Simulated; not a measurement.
# Ba2CoO6WH, PBE: a self-consistent calculation at fixed positions

Program: an electronic-structure code (development build), plane waves with its own PAW datasets. The cell is a crystal's, with a point defect. It was generated, and needn't be a real material.

## Input

Lengths are in Å, energies in eV and positions fractional. Keys for the starting density, mixing and convergence are left out.

```yaml
crystal:
  lattice:
    - [0.004063, 4.065723, 4.050676]
    - [4.067478, 0.001154, 4.053585]
    - [4.072615, 4.073769, -0.003983]
  atoms:
    - { symbol: Ba, position: [0.248163, 0.249268, 0.25356] }
    - { symbol: Ba, position: [0.747034, 0.757408, 0.752282] }
    - { symbol: Co, position: [0.999082, 0.001959, 0.999114], spin: -3.0 }
    - { symbol: O, position: [0.746698, 0.262437, 0.257477] }
    - { symbol: O, position: [0.258239, 0.737594, 0.263426] }
    - { symbol: O, position: [0.261578, 0.735989, 0.746112] }
    - { symbol: O, position: [0.736635, 0.266894, 0.73266] }
    - { symbol: O, position: [0.261998, 0.263844, 0.739569] }
    - { symbol: O, position: [0.733872, 0.73717, 0.262168] }
    - { symbol: W, position: [0.50342, 0.498145, 0.489907], spin: -3.0 }
    - { symbol: H, position: [0.918904, 0.278845, 0.702377] }
kpoints:
  mp_grid: { grid: [4, 4, 4], shift: [0.5, 0.0, 0.0] }
magnetization:
  spin_polarized: true
scf:
  occupations: { method: fermi_dirac }
  lower_state_search: "off"
hamiltonian:
  pseudopotentials: { kind: paw }
  xc: pbe
total_charge: -1
basis:
  ecutwfc: 420
```

## Result

- Free energy: -30823.0710 eV per cell, -2802.0974 eV per atom (its zero depends on the PAW datasets)
- Valence electrons: 89
- Spin: collinear
- Total spin moment of the cell: about -2.8 μB

Electrons near each atom are the smooth valence density's integral over a sphere (radii in Å: Ba 1.40, Co 1.39, O 0.95, W 1.40, H 0.66). The spheres may overlap, only waves up to 11 Å⁻¹ are summed, and the values aren't ionic charges. The spin moments are the program's own, from other spheres that don't overlap.

| Atom | Electrons | Spin moment, μB |
|---|---|---|
| Ba 1 | 7.49 | -0.01 |
| Ba 2 | 7.49 | -0.01 |
| Co 3 | 16.74 | -1.77 |
| O 4 | 5.78 | -0.03 |
| O 5 | 5.76 | -0.05 |
| O 6 | 5.73 | -0.03 |
| O 7 | 5.98 | -0.02 |
| O 8 | 5.76 | -0.04 |
| O 9 | 5.78 | -0.04 |
| W 10 | 13.72 | -0.23 |
| H 11 | 1.06 | 0.00 |

Long-wave Fourier components of the smooth valence density, as its integral over the cell times exp(-iG·r), in electrons:

| h k l | d, Å | Re | Im |
|---|---|---|---|
| 0 0 1 | 4.699 | 2.04 | 0.08 |
| 1 1 1 | 4.693 | 2.24 | -0.17 |
| 0 1 0 | 4.691 | 1.87 | -0.90 |
| 1 0 0 | 4.687 | 2.92 | 0.53 |
| 1 0 1 | 4.069 | 23.1 | 0.50 |
| 0 1 1 | 4.068 | 24.1 | 1.08 |
| 1 1 0 | 4.054 | 23.7 | -1.08 |
| 1 1 2 | 2.880 | 16.5 | 1.10 |
| 0 1 -1 | 2.874 | 16.5 | -0.05 |
| 1 -1 0 | 2.874 | 16.6 | 0.82 |
| 1 0 -1 | 2.872 | 16.9 | -0.90 |
| 1 2 1 | 2.871 | 17.1 | -0.25 |
| 2 1 1 | 2.870 | 17.2 | -0.23 |
| 1 0 2 | 2.456 | 6.91 | -0.65 |

This state isn't known to be the ground state.
